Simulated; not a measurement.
# Ge2ZnNa6, PBE: a self-consistent calculation at fixed positions

Program: an electronic-structure code (development build), plane waves with its own PAW datasets. The cell is a known structure type with other elements put in, then strained and with its atoms displaced. It was generated, and needn't be a real material.

## Input

Lengths are in Å, energies in eV and positions fractional. Keys for the starting density, mixing and convergence are left out.

```yaml
crystal:
  lattice:
    - [0.005724, 5.196162, -0.274978]
    - [4.65912, -2.592811, 0.051558]
    - [1.367389, 0.464768, -8.978826]
  atoms:
    - { symbol: Ge, position: [0.179746, 0.357459, 0.747268] }
    - { symbol: Ge, position: [0.853871, 0.715526, 0.252337] }
    - { symbol: Zn, position: [0.036796, 0.998752, 0.998837] }
    - { symbol: Na, position: [0.438538, 0.933522, 0.756205] }
    - { symbol: Na, position: [0.508615, 0.040386, 0.308518] }
    - { symbol: Na, position: [0.296605, 0.546794, 0.058487] }
    - { symbol: Na, position: [0.712814, 0.344169, 0.906948] }
    - { symbol: Na, position: [0.223155, 0.3832, 0.404444] }
    - { symbol: Na, position: [0.784059, 0.64855, 0.61104] }
kpoints:
  mp_grid: { grid: [4, 4, 2], shift: [0.5, 0.0, 0.0] }
magnetization:
  spin_polarized: false
scf:
  occupations: { method: fermi_dirac }
  lower_state_search: "off"
hamiltonian:
  pseudopotentials: { kind: paw }
  xc: pbe
basis:
  ecutwfc: 420
```

## Result

- Free energy: -20827.4799 eV per cell, -2314.1644 eV per atom (its zero depends on the PAW datasets)
- Energy extrapolated to zero smearing: -20827.4621 eV per cell
- Valence electrons: 94
- k-points at the start of the run: 16
- Spin: not polarised

Electrons near each atom are the smooth valence density's integral over a sphere (radii in Å: Ge 1.40, Zn 1.40, Na 1.40). The spheres may overlap, only waves up to 11 Å⁻¹ are summed, and the values aren't ionic charges.

| Atom | Electrons |
|---|---|
| Ge 1 | 12.86 |
| Ge 2 | 12.79 |
| Zn 3 | 11.20 |
| Na 4 | 8.39 |
| Na 5 | 8.30 |
| Na 6 | 8.32 |
| Na 7 | 8.41 |
| Na 8 | 8.30 |
| Na 9 | 8.29 |

Long-wave Fourier components of the smooth valence density, as its integral over the cell times exp(-iG·r), in electrons:

| h k l | d, Å | Re | Im |
|---|---|---|---|
| 0 0 1 | 8.915 | 9.80 | 2.95 |
| 0 1 0 | 4.596 | -7.31 | 0.45 |
| 1 -1 0 | 4.538 | 11.5 | 0.69 |
| 1 0 0 | 4.482 | 6.29 | -6.02 |
| 0 0 2 | 4.458 | -14.1 | 7.24 |
| 0 1 1 | 4.399 | 18.8 | -6.89 |
| 1 0 1 | 4.315 | 13.5 | -4.47 |
| 1 -1 1 | 4.057 | -7.32 | -5.03 |
| 1 -1 -1 | 4.031 | 7.92 | 4.39 |
| 0 1 -1 | 3.829 | -7.10 | 1.23 |
| 1 0 -1 | 3.752 | -0.98 | -0.81 |
| 0 1 2 | 3.510 | 14.3 | 0.51 |
| 1 0 2 | 3.475 | 10.1 | -7.71 |
| 1 -1 2 | 3.193 | 9.85 | -8.49 |

This state isn't known to be the ground state.
